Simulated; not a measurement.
# Ti6Se6, r2SCAN: a self-consistent calculation at fixed positions

Program: an electronic-structure code (development build), plane waves with its own PAW datasets. The cell is a known structure type with other elements put in, at an estimated volume. It was generated, and needn't be a real material.

## Input

Lengths are in Å, energies in eV and positions fractional. Keys for the starting density, mixing and convergence are left out.

```yaml
crystal:
  lattice:
    - [1.82909317, 3.16808187, 0.0]
    - [-1.82909317, 3.16808187, 0.0]
    - [0.0, 0.0, 15.10677056]
  atoms:
    - { symbol: Ti, position: [0.3333, 0.3334, 0.102] }
    - { symbol: Ti, position: [0.6666, 0.6667, 0.602] }
    - { symbol: Ti, position: [0.3333, 0.3334, 0.398] }
    - { symbol: Ti, position: [0.6667, 0.6667, 0.898] }
    - { symbol: Ti, position: [0.3333, 0.3334, 0.75] }
    - { symbol: Ti, position: [0.6666, 0.6667, 0.25] }
    - { symbol: Se, position: [0.0, 0.0, 0.074] }
    - { symbol: Se, position: [0.0, 0.0, 0.574] }
    - { symbol: Se, position: [0.0, 0.0, 0.426] }
    - { symbol: Se, position: [0.0, 0.0, 0.926] }
    - { symbol: Se, position: [0.3333, 0.3334, 0.25] }
    - { symbol: Se, position: [0.6666, 0.6667, 0.75] }
kpoints:
  mp_grid: { grid: [6, 6, 2], shift: [0.0, 0.0, 0.5] }
magnetization:
  spin_polarized: false
scf:
  occupations: { method: fermi_dirac }
  lower_state_search: "off"
hamiltonian:
  pseudopotentials: { kind: paw }
  xc: r2scan
basis:
  ecutwfc: 500
```

## Result

- Free energy: -47881.6948 eV per cell, -3990.1412 eV per atom (its zero depends on the PAW datasets)
- Energy extrapolated to zero smearing: -47881.5254 eV per cell
- Valence electrons: 168
- k-points at the start of the run: 36
- Spin: not polarised

Electrons near each atom are the smooth valence density's integral over a sphere (radii in Å: Ti 1.40, Se 1.40). The spheres may overlap, only waves up to 11 Å⁻¹ are summed, and the values aren't ionic charges.

| Atom | Electrons |
|---|---|
| Ti 1 | 12.23 |
| Ti 2 | 12.23 |
| Ti 3 | 12.23 |
| Ti 4 | 12.23 |
| Ti 5 | 12.10 |
| Ti 6 | 12.10 |
| Se 7 | 16.16 |
| Se 8 | 16.17 |
| Se 9 | 16.17 |
| Se 10 | 16.16 |
| Se 11 | 16.51 |
| Se 12 | 16.51 |

Long-wave Fourier components of the smooth valence density, as its integral over the cell times exp(-iG·r), in electrons:

| h k l | d, Å | Re | Im |
|---|---|---|---|
| 0 0 2 | 7.553 | -3.75 | 0.00 |
| 0 0 4 | 3.777 | -1.60 | 0.00 |
| 0 1 0 | 3.168 | 10.7 | 0.01 |
| 1 0 0 | 3.168 | 10.7 | -0.01 |
| 1 1 0 | 3.168 | 10.7 | 0.00 |
| 0 1 1 | 3.101 | -22.0 | 0.01 |
| 0 1 -1 | 3.101 | 22.0 | -0.01 |
| 1 0 1 | 3.101 | -22.0 | 0.00 |
| 1 0 -1 | 3.101 | 22.0 | 0.01 |
| 1 1 1 | 3.101 | 22.0 | 0.00 |
| 1 1 -1 | 3.101 | -22.0 | 0.00 |
| 0 1 2 | 2.921 | 39.7 | 0.00 |
| 0 1 -2 | 2.921 | 39.7 | 0.00 |
| 1 0 2 | 2.921 | 39.7 | 0.01 |

This state isn't known to be the ground state.
